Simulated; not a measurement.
# TeO2La2, r2SCAN: a self-consistent calculation at fixed positions

Program: an electronic-structure code (development build), plane waves with its own PAW datasets. The cell is a known structure type with other elements put in, at an estimated volume, with no exact symmetry. It was generated, and needn't be a real material.

## Input

Lengths are in Å, energies in eV and positions fractional. Keys for the starting density, mixing and convergence are left out.

```yaml
crystal:
  lattice:
    - [-0.06699461, 4.20777091, -0.10149464]
    - [4.20108338, -0.06699461, 0.01723948]
    - [2.03966628, 2.2315749, -6.7603519]
  atoms:
    - { symbol: Te, position: [0.982013, 0.973808, 0.001031] }
    - { symbol: O, position: [0.286805, 0.766065, 0.49105] }
    - { symbol: O, position: [0.731689, 0.244769, 0.532469] }
    - { symbol: La, position: [0.352446, 0.376437, 0.298018] }
    - { symbol: La, position: [0.698637, 0.658734, 0.66579] }
kpoints:
  mp_grid: { grid: [5, 5, 3], shift: [0.5, 0.5, 0.5] }
magnetization:
  spin_polarized: false
scf:
  occupations: { method: fermi_dirac }
  lower_state_search: "off"
hamiltonian:
  pseudopotentials: { kind: paw }
  xc: r2scan
basis:
  ecutwfc: 500
```

## Result

- Free energy: -20672.0063 eV per cell, -4134.4013 eV per atom (its zero depends on the PAW datasets)
- Energy extrapolated to zero smearing: -20672.0063 eV per cell
- Valence electrons: 50
- k-points at the start of the run: 38
- Spin: not polarised

Electrons near each atom are the smooth valence density's integral over a sphere (radii in Å: Te 1.40, O 0.95, La 1.40). The spheres may overlap, only waves up to 11 Å⁻¹ are summed, and the values aren't ionic charges.

| Atom | Electrons |
|---|---|
| Te 1 | 14.19 |
| O 2 | 5.70 |
| O 3 | 5.71 |
| La 4 | 8.09 |
| La 5 | 8.27 |

Long-wave Fourier components of the smooth valence density, as the integral over the cell of the density times exp(-iG·r), in electrons:

| h k l | d, Å | Re | Im |
|---|---|---|---|
| 0 0 1 | 6.712 | -4.11 | 0.01 |
| 1 0 1 | 4.066 | 4.78 | 1.53 |
| 0 1 0 | 4.016 | 4.90 | 2.79 |
| 0 1 1 | 4.000 | 6.93 | 1.73 |
| 1 0 0 | 3.957 | 4.43 | 2.35 |
| 0 0 2 | 3.356 | 13.5 | -3.06 |
| 1 0 2 | 3.139 | 19.0 | 1.34 |
| 0 1 -1 | 3.073 | 15.5 | -0.19 |
| 0 1 2 | 3.051 | 15.9 | 2.71 |
| 1 -1 0 | 3.019 | 8.16 | -0.67 |
| 1 0 -1 | 2.993 | 19.8 | -0.97 |
| 1 1 1 | 2.925 | 7.53 | 2.74 |
| 1 -1 1 | 2.795 | 16.0 | -1.43 |
| 1 -1 -1 | 2.713 | 12.9 | 0.64 |

This state isn't known to be the ground state.
